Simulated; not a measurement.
# Au2Sr5Cl8, r2SCAN: a self-consistent calculation at fixed positions

Program: an electronic-structure code (development build), plane waves with its own PAW datasets. The cell is a known structure type with other elements put in, at an estimated volume. It was generated, and needn't be a real material.

## Input

Lengths are in Å, energies in eV and positions fractional. Keys for the starting density, mixing and convergence are left out.

```yaml
crystal:
  lattice:
    - [0.0, 0.0, 7.6393]
    - [0.0, -6.882874, 3.81965]
    - [6.885336, 0.0, -3.81965]
  atoms:
    - { symbol: Au, position: [0.0, 0.0, 0.0] }
    - { symbol: Au, position: [0.5, 0.0, 0.0] }
    - { symbol: Sr, position: [0.75, 0.5, 0.5] }
    - { symbol: Sr, position: [0.0268, 0.9464, 0.5] }
    - { symbol: Sr, position: [0.4732, 0.0536, 0.5] }
    - { symbol: Sr, position: [0.5273, 0.5, 0.0546] }
    - { symbol: Sr, position: [0.9727, 0.5, 0.9454] }
    - { symbol: Cl, position: [0.288, 0.752, 0.254] }
    - { symbol: Cl, position: [0.786, 0.248, 0.746] }
    - { symbol: Cl, position: [0.966, 0.248, 0.254] }
    - { symbol: Cl, position: [0.96, 0.752, 0.746] }
    - { symbol: Cl, position: [0.496, 0.246, 0.236] }
    - { symbol: Cl, position: [0.506, 0.754, 0.764] }
    - { symbol: Cl, position: [0.74, 0.754, 0.236] }
    - { symbol: Cl, position: [0.258, 0.246, 0.764] }
kpoints:
  mp_grid: { grid: [3, 3, 3], shift: [0.0, 0.5, 0.5] }
magnetization:
  spin_polarized: false
scf:
  occupations: { method: gaussian, width: 0.2486 }
  lower_state_search: "off"
hamiltonian:
  pseudopotentials: { kind: paw }
  xc: r2scan
total_charge: -2
basis:
  ecutwfc: 500
```

## Result

- Free energy: -52768.2960 eV per cell, -3517.8864 eV per atom (its zero depends on the PAW datasets)
- Energy extrapolated to zero smearing: -52768.1893 eV per cell
- Valence electrons: 146
- k-points at the start of the run: 8
- Spin: not polarised

Electrons near each atom are the smooth valence density's integral over a sphere (radii in Å: Au 1.40, Sr 1.40, Cl 1.28). The spheres may overlap, only waves up to 11 Å⁻¹ are summed, and the values aren't ionic charges.

| Atom | Electrons |
|---|---|
| Au 1 | 18.08 |
| Au 2 | 18.22 |
| Sr 3 | 8.32 |
| Sr 4 | 8.09 |
| Sr 5 | 8.09 |
| Sr 6 | 8.22 |
| Sr 7 | 8.22 |
| Cl 8 | 6.40 |
| Cl 9 | 6.40 |
| Cl 10 | 6.40 |
| Cl 11 | 6.40 |
| Cl 12 | 6.42 |
| Cl 13 | 6.42 |
| Cl 14 | 6.42 |
| Cl 15 | 6.42 |

Long-wave Fourier components of the smooth valence density, as its integral over the cell times exp(-iG·r), in electrons:

| h k l | d, Å | Re | Im |
|---|---|---|---|
| 0 0 1 | 6.885 | 26.8 | 0.00 |
| 0 1 0 | 6.883 | 26.1 | 0.00 |
| 1 0 0 | 6.010 | -0.96 | 10.8 |
| 1 0 -1 | 6.010 | -0.96 | -10.8 |
| 1 1 0 | 6.010 | -0.96 | -10.8 |
| 1 1 -1 | 6.010 | -0.96 | 10.8 |
| 0 1 1 | 4.868 | 12.4 | 0.00 |
| 0 1 -1 | 4.868 | 12.4 | 0.00 |
| 2 1 -1 | 3.820 | 33.0 | 0.00 |
| 1 0 1 | 3.783 | -1.27 | 4.04 |
| 1 0 -2 | 3.783 | -1.27 | -4.04 |
| 1 1 1 | 3.783 | -1.27 | -4.04 |
| 1 1 -2 | 3.783 | -1.27 | 4.04 |
| 1 2 0 | 3.782 | 0.60 | 11.3 |

This state isn't known to be the ground state.
